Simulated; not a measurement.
# Ga2Na2As4K4, a composed functional: a self-consistent calculation at fixed positions

Program: an electronic-structure code (development build), plane waves with its own PAW datasets. The cell is strained, with displaced atoms. It was generated, and needn't be a real material.

## Input

Lengths are in Å, energies in eV and positions fractional. Keys for the starting density, mixing and convergence are left out.

```yaml
crystal:
  lattice:
    - [-0.020381, 0.079188, 6.461357]
    - [6.60534, -0.025294, -0.020876]
    - [3.285044, 7.288399, -3.15192]
  atoms:
    - { symbol: Ga, position: [0.740628, 0.517656, 0.025806] }
    - { symbol: Ga, position: [0.264421, 0.480642, 0.997983] }
    - { symbol: Na, position: [0.247044, 0.962134, 0.002684] }
    - { symbol: Na, position: [0.785762, 0.991241, 0.033988] }
    - { symbol: As, position: [0.628584, 0.59668, 0.171291] }
    - { symbol: As, position: [0.42093, 0.370598, 0.825616] }
    - { symbol: As, position: [0.921237, 0.783226, 0.808446] }
    - { symbol: As, position: [0.096481, 0.173354, 0.198088] }
    - { symbol: K, position: [0.812586, 0.438718, 0.608762] }
    - { symbol: K, position: [0.162564, 0.614922, 0.326621] }
    - { symbol: K, position: [0.649021, 0.028195, 0.363432] }
    - { symbol: K, position: [0.352707, 0.937752, 0.647992] }
kpoints:
  mp_grid: { grid: [3, 3, 3], shift: [0.0, 0.5, 0.5] }
magnetization:
  spin_polarized: false
scf:
  occupations: { method: fermi_dirac }
  lower_state_search: "off"
hamiltonian:
  pseudopotentials: { kind: paw }
  xc:
    exchange: { pbe: { weight: 1.0, kappa: 1.15, mu: 0.2583 } }
    correlation: pbesol
basis:
  ecutwfc: 420
```

## Result

- Free energy: -36371.4826 eV per cell, -3030.9569 eV per atom (its zero depends on the PAW datasets)
- Energy extrapolated to zero smearing: -36371.4819 eV per cell
- Valence electrons: 140
- k-points at the start of the run: 14
- Spin: not polarised

Electrons near each atom are the smooth valence density's integral over a sphere (radii in Å: Ga 1.40, Na 1.40, As 1.40, K 1.40). The spheres may overlap, only waves up to 11 Å⁻¹ are summed, and the values aren't ionic charges.

| Atom | Electrons |
|---|---|
| Ga 1 | 12.83 |
| Ga 2 | 12.08 |
| Na 3 | 8.39 |
| Na 4 | 8.46 |
| As 5 | 14.82 |
| As 6 | 14.16 |
| As 7 | 14.13 |
| As 8 | 14.10 |
| K 9 | 7.85 |
| K 10 | 7.87 |
| K 11 | 7.86 |
| K 12 | 7.86 |

Long-wave Fourier components of the smooth valence density, as its integral over the cell times exp(-iG·r), in electrons:

| h k l | d, Å | Re | Im |
|---|---|---|---|
| 0 0 1 | 7.339 | 43.5 | -5.37 |
| 0 1 0 | 6.040 | -16.7 | 4.96 |
| 0 1 1 | 6.006 | -19.7 | -0.10 |
| 1 0 0 | 5.966 | -0.05 | 2.38 |
| 1 0 -1 | 5.860 | -4.21 | 2.28 |
| 1 -1 -1 | 4.633 | 9.26 | -0.84 |
| 1 1 0 | 4.604 | -1.16 | -1.16 |
| 1 -1 0 | 3.958 | 25.6 | -11.3 |
| 1 0 1 | 3.947 | 3.20 | -4.72 |
| 0 1 -1 | 3.946 | -7.75 | 2.59 |
| 1 1 1 | 3.922 | -19.4 | 1.10 |
| 0 1 2 | 3.917 | -6.03 | 1.56 |
| 1 1 -1 | 3.879 | 29.4 | 2.99 |
| 1 -1 -2 | 3.878 | -15.0 | 6.83 |

This state isn't known to be the ground state.
